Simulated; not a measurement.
# Pd4As4Se4, PBE: a self-consistent calculation at fixed positions

Program: an electronic-structure code (development build), plane waves with its own PAW datasets. The cell is a known structure type with other elements put in, then strained and with its atoms displaced. It was generated, and needn't be a real material.

## Input

Lengths are in Å, energies in eV and positions fractional. Keys for the starting density, mixing and convergence are left out.

```yaml
crystal:
  lattice:
    - [6.083661, -0.003926, 0.005028]
    - [-0.003926, 6.084699, 0.003187]
    - [0.005028, 0.003187, 6.08032]
  atoms:
    - { symbol: Pd, position: [0.007214, 0.993416, 0.962851] }
    - { symbol: Pd, position: [0.479102, 0.012, 0.48569] }
    - { symbol: Pd, position: [0.485577, 0.517224, 0.99553] }
    - { symbol: Pd, position: [0.973932, 0.492457, 0.525825] }
    - { symbol: As, position: [0.636052, 0.603104, 0.610686] }
    - { symbol: As, position: [0.890559, 0.39389, 0.084442] }
    - { symbol: As, position: [0.109722, 0.889776, 0.387199] }
    - { symbol: As, position: [0.37387, 0.06407, 0.877056] }
    - { symbol: Se, position: [0.370989, 0.430818, 0.401574] }
    - { symbol: Se, position: [0.107926, 0.600765, 0.866481] }
    - { symbol: Se, position: [0.878427, 0.107323, 0.590141] }
    - { symbol: Se, position: [0.616449, 0.893277, 0.105638] }
kpoints:
  mp_grid: { grid: [3, 3, 3], shift: [0.0, 0.0, 0.5] }
magnetization:
  spin_polarized: false
scf:
  occupations: { method: fermi_dirac }
  lower_state_search: "off"
hamiltonian:
  pseudopotentials: { kind: paw }
  xc: pbe
basis:
  ecutwfc: 420
```

## Result

- Free energy: -69194.0645 eV per cell, -5766.1720 eV per atom (its zero depends on the PAW datasets)
- Energy extrapolated to zero smearing: -69193.9716 eV per cell
- Valence electrons: 196
- k-points at the start of the run: 14
- Spin: not polarised

Electrons near each atom are the smooth valence density's integral over a sphere (radii in Å: Pd 1.40, As 1.40, Se 1.40). The spheres may overlap, only waves up to 11 Å⁻¹ are summed, and the values aren't ionic charges.

| Atom | Electrons |
|---|---|
| Pd 1 | 17.53 |
| Pd 2 | 17.43 |
| Pd 3 | 17.37 |
| Pd 4 | 17.72 |
| As 5 | 14.30 |
| As 6 | 14.05 |
| As 7 | 14.11 |
| As 8 | 14.23 |
| Se 9 | 15.15 |
| Se 10 | 15.40 |
| Se 11 | 15.27 |
| Se 12 | 15.19 |

Long-wave Fourier components of the smooth valence density, as its integral over the cell times exp(-iG·r), in electrons:

| h k l | d, Å | Re | Im |
|---|---|---|---|
| 0 1 0 | 6.085 | -0.66 | 5.89 |
| 1 0 0 | 6.084 | 3.36 | -1.02 |
| 0 0 1 | 6.080 | -2.36 | 8.92 |
| 1 -1 0 | 4.305 | -3.63 | 2.18 |
| 1 0 1 | 4.304 | -0.81 | 6.84 |
| 0 1 1 | 4.303 | 1.86 | 3.29 |
| 1 1 0 | 4.299 | 0.28 | -5.67 |
| 0 1 -1 | 4.299 | 1.57 | 7.51 |
| 1 0 -1 | 4.297 | -0.41 | -10.0 |
| 1 -1 1 | 3.514 | 13.3 | 1.67 |
| 1 1 1 | 3.514 | 11.2 | -3.49 |
| 1 -1 -1 | 3.513 | 4.09 | 6.54 |
| 1 1 -1 | 3.507 | 5.61 | -1.63 |
| 0 2 0 | 3.042 | 75.7 | -1.58 |

This state isn't known to be the ground state.
